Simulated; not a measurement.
# Na4O8Ga4, PBEsol: a self-consistent calculation at fixed positions

Program: an electronic-structure code (development build), plane waves with its own PAW datasets. The cell is strained, with displaced atoms. It was generated, and needn't be a real material.

## Input

Lengths are in Å, energies in eV and positions fractional. Keys for the starting density, mixing and convergence are left out.

```yaml
crystal:
  lattice:
    - [5.556471, 0.002366, -0.146165]
    - [0.003101, 7.402972, -0.076306]
    - [-0.140848, -0.056102, 5.427668]
  atoms:
    - { symbol: Na, position: [0.534707, 0.861383, 0.01282] }
    - { symbol: Na, position: [0.390343, 0.132076, 0.534937] }
    - { symbol: Na, position: [0.900655, 0.378446, 0.544009] }
    - { symbol: Na, position: [0.035453, 0.642313, 0.017599] }
    - { symbol: O, position: [0.360794, 0.169712, 0.105544] }
    - { symbol: O, position: [0.625877, 0.834661, 0.608427] }
    - { symbol: O, position: [0.104805, 0.686818, 0.632079] }
    - { symbol: O, position: [0.875823, 0.330226, 0.070597] }
    - { symbol: O, position: [0.948276, 0.94816, 0.143631] }
    - { symbol: O, position: [0.059283, 0.093636, 0.680172] }
    - { symbol: O, position: [0.567988, 0.391159, 0.676221] }
    - { symbol: O, position: [0.458252, 0.569429, 0.176104] }
    - { symbol: Ga, position: [0.04207, 0.106337, 0.016566] }
    - { symbol: Ga, position: [0.953862, 0.882536, 0.493366] }
    - { symbol: Ga, position: [0.460932, 0.611488, 0.521496] }
    - { symbol: Ga, position: [0.5482, 0.380607, 0.995205] }
kpoints:
  mp_grid: { grid: [3, 3, 4], shift: [0.0, 0.5, 0.5] }
magnetization:
  spin_polarized: false
scf:
  occupations: { method: gaussian, width: 0.0644 }
  lower_state_search: "off"
hamiltonian:
  pseudopotentials: { kind: paw }
  xc: pbesol
basis:
  ecutwfc: 420
```

## Result

- Free energy: -25368.3856 eV per cell, -1585.5241 eV per atom (its zero depends on the PAW datasets)
- Energy extrapolated to zero smearing: -25368.3856 eV per cell
- Valence electrons: 136
- k-points at the start of the run: 18
- Spin: not polarised

Electrons near each atom are the smooth valence density's integral over a sphere (radii in Å: Na 1.40, O 0.95, Ga 1.40). The spheres may overlap, only waves up to 11 Å⁻¹ are summed, and the values aren't ionic charges.

| Atom | Electrons |
|---|---|
| Na 1 | 8.35 |
| Na 2 | 8.56 |
| Na 3 | 8.50 |
| Na 4 | 8.36 |
| O 5 | 5.66 |
| O 6 | 5.61 |
| O 7 | 5.62 |
| O 8 | 5.67 |
| O 9 | 6.00 |
| O 10 | 5.71 |
| O 11 | 5.76 |
| O 12 | 5.71 |
| Ga 13 | 14.66 |
| Ga 14 | 12.78 |
| Ga 15 | 12.54 |
| Ga 16 | 13.47 |

Long-wave Fourier components of the smooth valence density, as the integral over the cell of the density times exp(-iG·r), in electrons:

| h k l | d, Å | Re | Im |
|---|---|---|---|
| 0 1 0 | 7.402 | 1.42 | -1.42 |
| 1 0 0 | 5.551 | 1.24 | 1.26 |
| 0 0 1 | 5.421 | 2.99 | 5.09 |
| 1 1 0 | 4.441 | 22.7 | -4.77 |
| 1 -1 0 | 4.441 | 23.9 | -6.75 |
| 0 1 -1 | 4.417 | 0.85 | -13.2 |
| 0 1 1 | 4.331 | 1.23 | -17.7 |
| 1 0 -1 | 3.984 | 2.64 | 0.86 |
| 1 0 1 | 3.781 | 0.42 | -0.73 |
| 0 2 0 | 3.701 | 1.27 | 0.73 |
| 1 1 -1 | 3.530 | -0.27 | -2.33 |
| 1 -1 -1 | 3.486 | -4.80 | 2.03 |
| 1 -1 1 | 3.387 | 1.55 | -5.58 |
| 1 1 1 | 3.348 | 3.71 | -3.57 |

This state isn't known to be the ground state.
